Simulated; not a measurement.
# Al2HgS4, a composed functional: a self-consistent calculation at fixed positions

Program: an electronic-structure code (development build), plane waves with its own PAW datasets. The cell is a known structure type with other elements put in, then strained and with its atoms displaced. It was generated, and needn't be a real material.

## Input

Lengths are in Å, energies in eV and positions fractional. Keys for the starting density, mixing and convergence are left out.

```yaml
crystal:
  lattice:
    - [-0.109062, 5.399724, 0.124697]
    - [5.426787, -0.109062, 0.400286]
    - [2.28228, 2.528018, -4.837601]
  atoms:
    - { symbol: Al, position: [0.7453, 0.229931, 0.50208] }
    - { symbol: Hg, position: [0.039728, 0.046429, 0.906664] }
    - { symbol: S, position: [0.40663, 0.400639, 0.715467] }
    - { symbol: S, position: [0.555533, 0.174618, 0.287152] }
    - { symbol: S, position: [0.865477, 0.928715, 0.714438] }
    - { symbol: S, position: [0.1532, 0.559402, 0.314601] }
    - { symbol: Al, position: [0.505677, 0.495553, 0.013741] }
kpoints:
  mp_grid: { grid: [4, 4, 4], shift: [0.5, 0.0, 0.0] }
magnetization:
  spin_polarized: false
scf:
  occupations: { method: fermi_dirac }
  lower_state_search: "off"
hamiltonian:
  pseudopotentials: { kind: paw }
  xc: { exchange: pbe, correlation: none }
basis:
  ecutwfc: 420
```

## Result

- Free energy: -18267.1986 eV per cell, -2609.5998 eV per atom (its zero depends on the PAW datasets)
- Energy extrapolated to zero smearing: -18267.1985 eV per cell
- Valence electrons: 50
- k-points at the start of the run: 32
- Spin: not polarised

Electrons near each atom are the smooth valence density's integral over a sphere (radii in Å: Al 1.40, Hg 1.40, S 1.32). The spheres may overlap, only waves up to 11 Å⁻¹ are summed, and the values aren't ionic charges.

| Atom | Electrons |
|---|---|
| Al 1 | 3.11 |
| Hg 2 | 19.05 |
| S 3 | 5.63 |
| S 4 | 5.68 |
| S 5 | 6.20 |
| S 6 | 5.44 |
| Al 7 | 2.66 |

Long-wave Fourier components of the smooth valence density, as its integral over the cell times exp(-iG·r), in electrons:

| h k l | d, Å | Re | Im |
|---|---|---|---|
| 0 1 0 | 5.070 | 12.7 | -9.45 |
| 0 0 1 | 5.054 | 8.89 | 9.13 |
| 1 0 0 | 4.860 | 11.9 | -3.83 |
| 1 0 1 | 4.660 | 11.2 | 5.87 |
| 0 1 1 | 4.481 | 13.1 | 8.49 |
| 1 -1 0 | 3.897 | 15.9 | 1.50 |
| 1 1 1 | 3.724 | 14.4 | 0.22 |
| 1 1 0 | 3.217 | 13.4 | 5.17 |
| 1 -1 1 | 3.198 | 10.4 | 17.2 |
| 0 1 -1 | 3.067 | 9.22 | -10.6 |
| 1 -1 -1 | 2.986 | 13.0 | -15.7 |
| 1 0 -1 | 2.925 | 9.37 | -9.56 |
| 1 1 2 | 2.818 | 8.70 | -2.13 |
| 1 0 2 | 2.794 | 9.45 | 9.91 |

This state isn't known to be the ground state.
